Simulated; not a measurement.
# Hg4N4Cl4Cu4, r2SCAN: a self-consistent calculation at fixed positions

Program: an electronic-structure code (development build), plane waves with its own PAW datasets. The cell is a known structure type with other elements put in, at an estimated volume. It was generated, and needn't be a real material.

## Input

Lengths are in Å, energies in eV and positions fractional. Keys for the starting density, mixing and convergence are left out.

```yaml
crystal:
  lattice:
    - [9.68008538, 0.0, 0.0]
    - [0.0, 4.02859615, 0.0]
    - [0.0, 0.0, 9.90919967]
  atoms:
    - { symbol: Hg, position: [0.155, 0.25, 0.609] }
    - { symbol: Hg, position: [0.345, 0.75, 0.109] }
    - { symbol: Hg, position: [0.655, 0.25, 0.891] }
    - { symbol: Hg, position: [0.845, 0.75, 0.391] }
    - { symbol: "N", position: [0.474, 0.25, 0.391] }
    - { symbol: "N", position: [0.026, 0.75, 0.891] }
    - { symbol: "N", position: [0.974, 0.25, 0.109] }
    - { symbol: "N", position: [0.526, 0.75, 0.609] }
    - { symbol: Cl, position: [0.134, 0.25, 0.829] }
    - { symbol: Cl, position: [0.366, 0.75, 0.329] }
    - { symbol: Cl, position: [0.634, 0.25, 0.671] }
    - { symbol: Cl, position: [0.866, 0.75, 0.171] }
    - { symbol: Cu, position: [0.199, 0.25, 0.391] }
    - { symbol: Cu, position: [0.301, 0.75, 0.891] }
    - { symbol: Cu, position: [0.699, 0.25, 0.109] }
    - { symbol: Cu, position: [0.801, 0.75, 0.609] }
kpoints:
  mp_grid: { grid: [2, 5, 2], shift: [0.0, 0.5, 0.0] }
magnetization:
  spin_polarized: false
scf:
  occupations: { method: fermi_dirac, width: 0.0159 }
  lower_state_search: "off"
hamiltonian:
  pseudopotentials: { kind: paw }
  xc: r2scan
basis:
  ecutwfc: 500
```

## Result

- Free energy: -87678.4438 eV per cell, -5479.9027 eV per atom (its zero depends on the PAW datasets)
- Energy extrapolated to zero smearing: -87678.4312 eV per cell
- Valence electrons: 204
- k-points at the start of the run: 12
- Spin: not polarised

Electrons near each atom are the smooth valence density's integral over a sphere (radii in Å: Hg 1.40, N 1.02, Cl 1.28, Cu 1.40). The spheres may overlap, only waves up to 11 Å⁻¹ are summed, and the values aren't ionic charges.

| Atom | Electrons |
|---|---|
| Hg 1 | 18.88 |
| Hg 2 | 18.88 |
| Hg 3 | 18.88 |
| Hg 4 | 18.88 |
| N 5 | 4.17 |
| N 6 | 4.17 |
| N 7 | 4.17 |
| N 8 | 4.17 |
| Cl 9 | 6.29 |
| Cl 10 | 6.29 |
| Cl 11 | 6.29 |
| Cl 12 | 6.29 |
| Cu 13 | 18.42 |
| Cu 14 | 18.42 |
| Cu 15 | 18.42 |
| Cu 16 | 18.42 |

Long-wave Fourier components of the smooth valence density, as its integral over the cell times exp(-iG·r), in electrons:

| h k l | d, Å | Re | Im |
|---|---|---|---|
| 1 0 1 | 6.924 | -27.0 | 0.00 |
| 1 0 -1 | 6.924 | -27.0 | 0.00 |
| 0 0 2 | 4.955 | 19.5 | 0.00 |
| 2 0 0 | 4.840 | -64.3 | 0.00 |
| 1 0 2 | 4.410 | 25.5 | 0.00 |
| 1 0 -2 | 4.410 | -25.5 | 0.00 |
| 2 0 1 | 4.349 | 32.4 | 0.00 |
| 2 0 -1 | 4.349 | -32.4 | 0.00 |
| 0 1 1 | 3.732 | 2.60 | 0.00 |
| 0 1 -1 | 3.732 | -2.60 | 0.00 |
| 1 1 1 | 3.482 | 77.4 | 0.00 |
| 1 1 -1 | 3.482 | 77.4 | 0.00 |
| 1 -1 1 | 3.482 | -77.4 | 0.00 |
| 1 -1 -1 | 3.482 | -77.4 | 0.00 |

This state isn't known to be the ground state.
